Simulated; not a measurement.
# AlTi7O16, PBE: a self-consistent calculation at fixed positions

Program: an electronic-structure code (development build), plane waves with its own PAW datasets. The cell is a crystal's, with a point defect. It was generated, and needn't be a real material.

## Input

Lengths are in Å, energies in eV and positions fractional. Keys for the starting density, mixing and convergence are left out.

```yaml
crystal:
  lattice:
    - [4.59563334, 4.59563334, 0.0]
    - [-4.59563334, 4.59563334, 0.0]
    - [0.0, 0.0, 5.928367]
  atoms:
    - { symbol: Al, position: [0.0, 0.0, 0.0] }
    - { symbol: Ti, position: [0.0, 0.0, 0.5] }
    - { symbol: Ti, position: [0.5, 0.5, 0.0] }
    - { symbol: Ti, position: [0.5, 0.5, 0.5] }
    - { symbol: Ti, position: [0.5, 0.0, 0.25] }
    - { symbol: Ti, position: [0.5, 0.0, 0.75] }
    - { symbol: Ti, position: [0.0, 0.5, 0.25] }
    - { symbol: Ti, position: [0.0, 0.5, 0.75] }
    - { symbol: O, position: [0.323684244, 0.0, 0.0], spin: 0.1667 }
    - { symbol: O, position: [0.304, 0.0, 0.5] }
    - { symbol: O, position: [0.804, 0.5, 0.0] }
    - { symbol: O, position: [0.804, 0.5, 0.5] }
    - { symbol: O, position: [0.676315756, 0.0, 0.0], spin: 0.1667 }
    - { symbol: O, position: [0.696, 0.0, 0.5] }
    - { symbol: O, position: [0.196, 0.5, 0.0] }
    - { symbol: O, position: [0.196, 0.5, 0.5] }
    - { symbol: O, position: [0.5, 0.696, 0.25] }
    - { symbol: O, position: [0.5, 0.696, 0.75] }
    - { symbol: O, position: [0.0, 0.208830532, 0.266365475], spin: 0.1667 }
    - { symbol: O, position: [0.0, 0.208830532, 0.733634525], spin: 0.1667 }
    - { symbol: O, position: [0.5, 0.304, 0.25] }
    - { symbol: O, position: [0.5, 0.304, 0.75] }
    - { symbol: O, position: [0.0, 0.791169468, 0.266365475], spin: 0.1667 }
    - { symbol: O, position: [0.0, 0.791169468, 0.733634525], spin: 0.1667 }
kpoints:
  mp_grid: { grid: [3, 3, 3], shift: [0.5, 0.5, 0.5] }
magnetization:
  spin_polarized: true
scf:
  occupations: { method: fermi_dirac }
hamiltonian:
  pseudopotentials: { kind: paw }
  xc: pbe
basis:
  ecutwfc: 420
```

## Result

- Free energy: -27143.1359 eV per cell, -1130.9640 eV per atom (its zero depends on the PAW datasets)
- Energy extrapolated to zero smearing: -27143.0571 eV per cell
- Valence electrons: 183
- k-points at the start of the run: 8
- Spin: collinear, with every site's spin moment under 0.01 μB

Electrons near each atom are the smooth valence density's integral over a sphere (radii in Å: Al 1.40, Ti 1.40, O 0.95). The spheres may overlap, only waves up to 11 Å⁻¹ are summed, and the values aren't ionic charges.

| Atom | Electrons |
|---|---|
| Al 1 | 2.33 |
| Ti 2 | 12.00 |
| Ti 3 | 11.91 |
| Ti 4 | 11.91 |
| Ti 5 | 12.18 |
| Ti 6 | 12.18 |
| Ti 7 | 12.17 |
| Ti 8 | 12.17 |
| O 9 | 5.78 |
| O 10 | 5.76 |
| O 11 | 5.75 |
| O 12 | 5.75 |
| O 13 | 5.78 |
| O 14 | 5.76 |
| O 15 | 5.75 |
| O 16 | 5.75 |
| O 17 | 5.75 |
| O 18 | 5.75 |
| O 19 | 5.74 |
| O 20 | 5.74 |
| O 21 | 5.75 |
| O 22 | 5.75 |
| O 23 | 5.74 |
| O 24 | 5.74 |

Long-wave Fourier components of the smooth valence density, as its integral over the cell times exp(-iG·r), in electrons:

| h k l | d, Å | Re | Im |
|---|---|---|---|
| 0 1 0 | 6.499 | -10.2 | 0.00 |
| 1 0 0 | 6.499 | -9.68 | 0.00 |
| 0 0 1 | 5.928 | -10.6 | 0.00 |
| 1 1 0 | 4.596 | -10.8 | 0.00 |
| 1 -1 0 | 4.596 | -10.8 | 0.00 |
| 0 1 1 | 4.380 | -8.37 | 0.00 |
| 0 1 -1 | 4.380 | -8.37 | 0.00 |
| 1 0 1 | 4.380 | -11.2 | 0.00 |
| 1 0 -1 | 4.380 | -11.2 | 0.00 |
| 1 1 1 | 3.632 | -9.04 | 0.00 |
| 1 1 -1 | 3.632 | -9.04 | 0.00 |
| 1 -1 1 | 3.632 | -9.04 | 0.00 |
| 1 -1 -1 | 3.632 | -9.04 | 0.00 |
| 0 2 0 | 3.250 | 59.9 | 0.00 |

This state isn't known to be the ground state.
